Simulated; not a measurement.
# NdPb3, r2SCAN: a self-consistent calculation at fixed positions

Program: an electronic-structure code (development build), plane waves with its own PAW datasets. The cell matches entry 1523882 of the Crystallography Open Database, at 0.999 times its volume per atom.

## Input

Lengths are in Å, energies in eV and positions fractional. Keys for the starting density, mixing and convergence are left out.

```yaml
crystal:
  lattice:
    - [4.849789, 0.0, 0.0]
    - [0.0, 4.849789, 0.0]
    - [0.0, 0.0, 4.849789]
  atoms:
    - { symbol: Nd, position: [0.0, 0.0, 0.0] }
    - { symbol: Pb, position: [0.0, 0.5, 0.5] }
    - { symbol: Pb, position: [0.5, 0.0, 0.5] }
    - { symbol: Pb, position: [0.5, 0.5, 0.0] }
kpoints:
  mp_grid: { grid: [4, 4, 4], shift: [0.5, 0.5, 0.5] }
magnetization:
  spin_polarized: false
scf:
  occupations: { method: fermi_dirac }
  lower_state_search: standard
hamiltonian:
  pseudopotentials: { kind: paw }
  xc: r2scan
basis:
  ecutwfc: 500
```

## Result

- Free energy: -43107.1289 eV per cell, -10776.7822 eV per atom (its zero depends on the PAW datasets)
- Energy extrapolated to zero smearing: -43106.9681 eV per cell
- Valence electrons: 56
- k-points at the start of the run: 32 (the crystal's symmetry wasn't imposed)
- Spin: not polarised

Electrons near each atom are the smooth valence density's integral over a sphere (radii in Å: Nd 1.40, Pb 1.40). The spheres may overlap, only waves up to 11 Å⁻¹ are summed, and the values aren't ionic charges.

| Atom | Electrons |
|---|---|
| Nd 1 | 11.53 |
| Pb 2 | 12.08 |
| Pb 3 | 12.08 |
| Pb 4 | 12.08 |

Long-wave Fourier components of the smooth valence density, as its integral over the cell times exp(-iG·r), in electrons:

| h k l | d, Å | Re | Im |
|---|---|---|---|
| 0 0 1 | 4.850 | -0.68 | 0.00 |
| 0 1 0 | 4.850 | -0.68 | 0.00 |
| 1 0 0 | 4.850 | -0.68 | 0.00 |
| 0 1 1 | 3.429 | -0.99 | 0.00 |
| 0 1 -1 | 3.429 | -0.99 | 0.00 |
| 1 0 1 | 3.429 | -0.99 | 0.00 |
| 1 0 -1 | 3.429 | -0.99 | 0.00 |
| 1 1 0 | 3.429 | -0.99 | 0.00 |
| 1 -1 0 | 3.429 | -0.99 | 0.00 |
| 1 1 1 | 2.800 | 26.8 | 0.00 |
| 1 1 -1 | 2.800 | 26.8 | 0.00 |
| 1 -1 1 | 2.800 | 26.8 | 0.00 |
| 1 -1 -1 | 2.800 | 26.8 | 0.00 |
| 0 0 2 | 2.425 | 22.0 | 0.00 |

This state isn't known to be the ground state.
